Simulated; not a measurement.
# HgAs2Ba4, a composed functional: a self-consistent calculation at fixed positions

Program: an electronic-structure code (development build), plane waves with its own PAW datasets. The cell is a known structure type with other elements put in, at an estimated volume. It was generated, and needn't be a real material.

## Input

Lengths are in Å, energies in eV and positions fractional. Keys for the starting density, mixing and convergence are left out.

```yaml
crystal:
  lattice:
    - [2.891095, 5.007519, 0.0]
    - [-2.891095, 5.007519, 0.0]
    - [-2.891095, 1.66917, 9.262742]
  atoms:
    - { symbol: Hg, position: [0.0, 0.0, 0.0] }
    - { symbol: As, position: [0.08893, 0.82214, 0.26679] }
    - { symbol: As, position: [0.91107, 0.17786, 0.73321] }
    - { symbol: Ba, position: [0.3879, 0.2242, 0.1637] }
    - { symbol: Ba, position: [0.6121, 0.7758, 0.8363] }
    - { symbol: Ba, position: [0.20832, 0.58336, 0.62496] }
    - { symbol: Ba, position: [0.79168, 0.41664, 0.37504] }
kpoints:
  mp_grid: { grid: [4, 4, 2], shift: [0.0, 0.0, 0.0] }
magnetization:
  spin_polarized: false
scf:
  occupations: { method: fermi_dirac }
  lower_state_search: "off"
hamiltonian:
  pseudopotentials: { kind: paw }
  xc: { exchange: rpw86, correlation: lda }
basis:
  ecutwfc: 420
```

## Result

- Free energy: -48122.4033 eV per cell, -6874.6290 eV per atom (its zero depends on the PAW datasets)
- Energy extrapolated to zero smearing: -48122.2476 eV per cell
- Valence electrons: 90
- k-points at the start of the run: 14
- Spin: not polarised

Electrons near each atom are the smooth valence density's integral over a sphere (radii in Å: Hg 1.40, As 1.40, Ba 1.40). The spheres may overlap, only waves up to 11 Å⁻¹ are summed, and the values aren't ionic charges.

| Atom | Electrons |
|---|---|
| Hg 1 | 18.76 |
| As 2 | 14.17 |
| As 3 | 14.17 |
| Ba 4 | 7.39 |
| Ba 5 | 7.39 |
| Ba 6 | 7.40 |
| Ba 7 | 7.40 |

Long-wave Fourier components of the smooth valence density, as its integral over the cell times exp(-iG·r), in electrons:

| h k l | d, Å | Re | Im |
|---|---|---|---|
| 0 0 1 | 9.263 | 12.6 | 0.00 |
| 1 1 0 | 4.928 | 32.0 | 0.00 |
| 1 0 0 | 4.928 | 32.0 | 0.00 |
| 0 1 1 | 4.928 | 32.0 | 0.00 |
| 1 1 1 | 4.711 | 18.9 | 0.00 |
| 1 0 -1 | 4.711 | 18.9 | 0.00 |
| 0 1 0 | 4.711 | 18.9 | 0.00 |
| 0 0 2 | 4.631 | -14.0 | 0.00 |
| 1 0 1 | 4.062 | -4.26 | 0.00 |
| 1 1 -1 | 4.062 | -4.26 | 0.00 |
| 0 1 2 | 4.062 | -4.26 | 0.00 |
| 1 0 -2 | 3.720 | 10.7 | 0.00 |
| 1 1 2 | 3.720 | 10.7 | 0.00 |
| 0 1 -1 | 3.720 | 10.7 | 0.00 |

This state isn't known to be the ground state.
